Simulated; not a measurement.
# Sc2P2, a composed functional: a self-consistent calculation at fixed positions

Program: an electronic-structure code (development build), plane waves with its own PAW datasets. The cell is a known structure type with other elements put in, at an estimated volume. It was generated, and needn't be a real material.

## Input

Lengths are in Å, energies in eV and positions fractional. Keys for the starting density, mixing and convergence are left out.

```yaml
crystal:
  lattice:
    - [3.62884, 0.0, 0.0]
    - [-1.81442, 3.142671, 0.0]
    - [0.0, 0.0, 5.929219]
  atoms:
    - { symbol: Sc, position: [0.0, 0.0, 0.0] }
    - { symbol: Sc, position: [0.0, 0.0, 0.5] }
    - { symbol: P, position: [0.33333, 0.66667, 0.25] }
    - { symbol: P, position: [0.66666, 0.33333, 0.75] }
kpoints:
  mp_grid: { grid: [6, 6, 3], shift: [0.0, 0.0, 0.0] }
magnetization:
  spin_polarized: false
scf:
  occupations: { method: fermi_dirac }
  lower_state_search: "off"
hamiltonian:
  pseudopotentials: { kind: paw }
  xc: { exchange: rpbe, correlation: pbe }
basis:
  ecutwfc: 420
```

## Result

- Free energy: -5802.8828 eV per cell, -1450.7207 eV per atom (its zero depends on the PAW datasets)
- Energy extrapolated to zero smearing: -5802.8696 eV per cell
- Valence electrons: 32
- k-points at the start of the run: 14
- Spin: not polarised

Electrons near each atom are the smooth valence density's integral over a sphere (radii in Å: Sc 1.40, P 1.39). The spheres may overlap, only waves up to 11 Å⁻¹ are summed, and the values aren't ionic charges.

| Atom | Electrons |
|---|---|
| Sc 1 | 9.88 |
| Sc 2 | 9.88 |
| P 3 | 4.83 |
| P 4 | 4.83 |

Long-wave Fourier components of the smooth valence density, as the integral over the cell of the density times exp(-iG·r), in electrons:

| h k l | d, Å | Re | Im |
|---|---|---|---|
| 0 1 0 | 3.143 | 11.2 | 0.00 |
| 1 0 0 | 3.143 | 11.2 | 0.00 |
| 1 -1 0 | 3.143 | 11.2 | 0.00 |
| 0 0 2 | 2.965 | 8.82 | 0.00 |
| 0 1 1 | 2.777 | 2.67 | 0.00 |
| 0 1 -1 | 2.777 | -2.67 | 0.00 |
| 1 0 1 | 2.777 | -2.67 | 0.00 |
| 1 0 -1 | 2.777 | 2.67 | 0.00 |
| 1 -1 1 | 2.777 | 2.67 | 0.00 |
| 1 -1 -1 | 2.777 | -2.67 | 0.00 |
| 0 1 2 | 2.156 | 9.53 | 0.00 |
| 0 1 -2 | 2.156 | 9.53 | 0.00 |
| 1 0 2 | 2.156 | 9.53 | 0.00 |
| 1 0 -2 | 2.156 | 9.53 | 0.00 |

This state isn't known to be the ground state.
